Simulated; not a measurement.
# Cl6Sc2Na2, a composed functional: a self-consistent calculation at fixed positions

Program: an electronic-structure code (development build), plane waves with its own PAW datasets. The cell is a known structure type with other elements put in, at an estimated volume. It was generated, and needn't be a real material.

## Input

Lengths are in Å, energies in eV and positions fractional. Keys for the starting density, mixing and convergence are left out.

```yaml
crystal:
  lattice:
    - [6.922241, 0.0, 0.0]
    - [-3.461121, 5.99484, 0.0]
    - [0.0, 0.0, 5.69319]
  atoms:
    - { symbol: Cl, position: [0.1611, 0.8389, 0.25] }
    - { symbol: Cl, position: [0.3222, 0.1611, 0.75] }
    - { symbol: Cl, position: [0.1611, 0.3222, 0.25] }
    - { symbol: Cl, position: [0.8389, 0.1611, 0.75] }
    - { symbol: Cl, position: [0.6778, 0.8389, 0.25] }
    - { symbol: Cl, position: [0.8389, 0.6778, 0.75] }
    - { symbol: Sc, position: [0.0, 0.0, 0.0] }
    - { symbol: Sc, position: [0.0, 0.0, 0.5] }
    - { symbol: Na, position: [0.3333, 0.6667, 0.75] }
    - { symbol: Na, position: [0.6666, 0.3333, 0.25] }
kpoints:
  mp_grid: { grid: [2, 2, 2], shift: [0, 0, 0] }
magnetization:
  spin_polarized: false
scf:
  occupations: { method: fermi_dirac }
hamiltonian:
  pseudopotentials: { kind: paw }
  xc: { preset: r2scan0, exx: 0.387 }
total_charge: -1
basis:
  ecutwfc: 500
```

## Result

The hybrid ran on the mesh above. Its free energy and density were then corrected to a 3×3×3 mesh, by adding the change that an r2SCAN run showed between the two meshes.

- Free energy: -13765.2372 eV per cell, -1376.5237 eV per atom (its zero depends on the PAW datasets)
- Valence electrons: 83
- k-points at the start of the run: 6
- Spin: not polarised

Electrons near each atom are the smooth valence density's integral over a sphere (radii in Å: Cl 1.28, Sc 1.40, Na 1.40). The spheres may overlap, only waves up to 11 Å⁻¹ are summed, and the values aren't ionic charges.

| Atom | Electrons |
|---|---|
| Cl 1 | 6.39 |
| Cl 2 | 6.39 |
| Cl 3 | 6.39 |
| Cl 4 | 6.39 |
| Cl 5 | 6.39 |
| Cl 6 | 6.39 |
| Sc 7 | 10.16 |
| Sc 8 | 10.16 |
| Na 9 | 8.13 |
| Na 10 | 8.13 |

Long-wave Fourier components of the smooth valence density, as its integral over the cell times exp(-iG·r), in electrons:

| h k l | d, Å | Re | Im |
|---|---|---|---|
| 0 1 0 | 5.995 | 17.9 | 0.00 |
| 1 -1 0 | 5.995 | 17.9 | 0.00 |
| 1 0 0 | 5.995 | 17.9 | 0.00 |
| 0 1 1 | 4.128 | -4.85 | 0.00 |
| 0 1 -1 | 4.128 | 4.85 | 0.00 |
| 1 0 1 | 4.128 | 4.85 | 0.00 |
| 1 0 -1 | 4.128 | -4.85 | 0.00 |
| 1 -1 1 | 4.128 | -4.85 | 0.00 |
| 1 -1 -1 | 4.128 | 4.85 | 0.00 |
| 1 -2 0 | 3.461 | 19.8 | 0.00 |
| 1 1 0 | 3.461 | 19.8 | 0.00 |
| 2 -1 0 | 3.461 | 19.8 | 0.01 |
| 0 2 0 | 2.997 | -4.21 | 0.00 |
| 2 -2 0 | 2.997 | -4.20 | 0.00 |

This state isn't known to be the ground state.
